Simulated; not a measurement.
# S4Cu2Sc2, PBE: a self-consistent calculation at fixed positions

Program: an electronic-structure code (development build), plane waves with its own PAW datasets. The cell is disordered. It was generated, and needn't be a real material.

## Input

Lengths are in Å, energies in eV and positions fractional. Keys for the starting density, mixing and convergence are left out.

```yaml
crystal:
  lattice:
    - [5.532762, 0.315051, 0.725471]
    - [-0.267291, 5.46059, 0.26121]
    - [-0.900006, -0.175004, 5.355651]
  atoms:
    - { symbol: S, position: [0.448249, 0.706351, 0.861996] }
    - { symbol: S, position: [0.42476, 0.629716, 0.303592] }
    - { symbol: S, position: [0.848635, 0.753434, 0.40138] }
    - { symbol: S, position: [0.624265, 0.372737, 0.62219] }
    - { symbol: Cu, position: [0.761436, 0.367943, 0.089073] }
    - { symbol: Cu, position: [0.281213, 0.202429, 0.154816] }
    - { symbol: Sc, position: [0.932642, 0.864088, 0.902838] }
    - { symbol: Sc, position: [0.123867, 0.368268, 0.642882] }
kpoints:
  mp_grid: { grid: [3, 4, 4], shift: [0.0, 0.5, 0.0] }
magnetization:
  spin_polarized: false
scf:
  occupations: { method: fermi_dirac }
  lower_state_search: "off"
hamiltonian:
  pseudopotentials: { kind: paw }
  xc: pbe
basis:
  ecutwfc: 420
```

## Result

- Free energy: -21130.0656 eV per cell, -2641.2582 eV per atom (its zero depends on the PAW datasets)
- Energy extrapolated to zero smearing: -21129.9706 eV per cell
- Valence electrons: 84
- k-points at the start of the run: 24
- Spin: not polarised

Electrons near each atom are the smooth valence density's integral over a sphere (radii in Å: S 1.32, Cu 1.40, Sc 1.40). The spheres may overlap, only waves up to 11 Å⁻¹ are summed, and the values aren't ionic charges.

| Atom | Electrons |
|---|---|
| S 1 | 5.20 |
| S 2 | 5.20 |
| S 3 | 5.20 |
| S 4 | 5.26 |
| Cu 5 | 18.20 |
| Cu 6 | 18.14 |
| Sc 7 | 9.32 |
| Sc 8 | 9.35 |

Long-wave Fourier components of the smooth valence density, as the integral over the cell of the density times exp(-iG·r), in electrons:

| h k l | d, Å | Re | Im |
|---|---|---|---|
| 1 0 0 | 5.584 | 3.23 | 1.17 |
| 0 1 0 | 5.471 | -14.3 | -20.1 |
| 0 0 1 | 5.428 | 20.5 | -11.8 |
| 1 0 -1 | 3.969 | 3.39 | -1.42 |
| 1 1 0 | 3.938 | -4.13 | -8.41 |
| 0 1 1 | 3.900 | -11.4 | -9.94 |
| 1 -1 0 | 3.879 | 12.3 | -11.7 |
| 1 0 1 | 3.820 | -2.37 | 13.2 |
| 0 1 -1 | 3.809 | 16.6 | -10.8 |
| 1 -1 -1 | 3.223 | 13.0 | -10.4 |
| 1 1 -1 | 3.203 | 14.4 | -12.4 |
| 1 1 1 | 3.172 | -2.51 | -2.81 |
| 1 -1 1 | 3.094 | -12.5 | -17.1 |
| 2 0 0 | 2.792 | -20.5 | 9.05 |

This state isn't known to be the ground state.
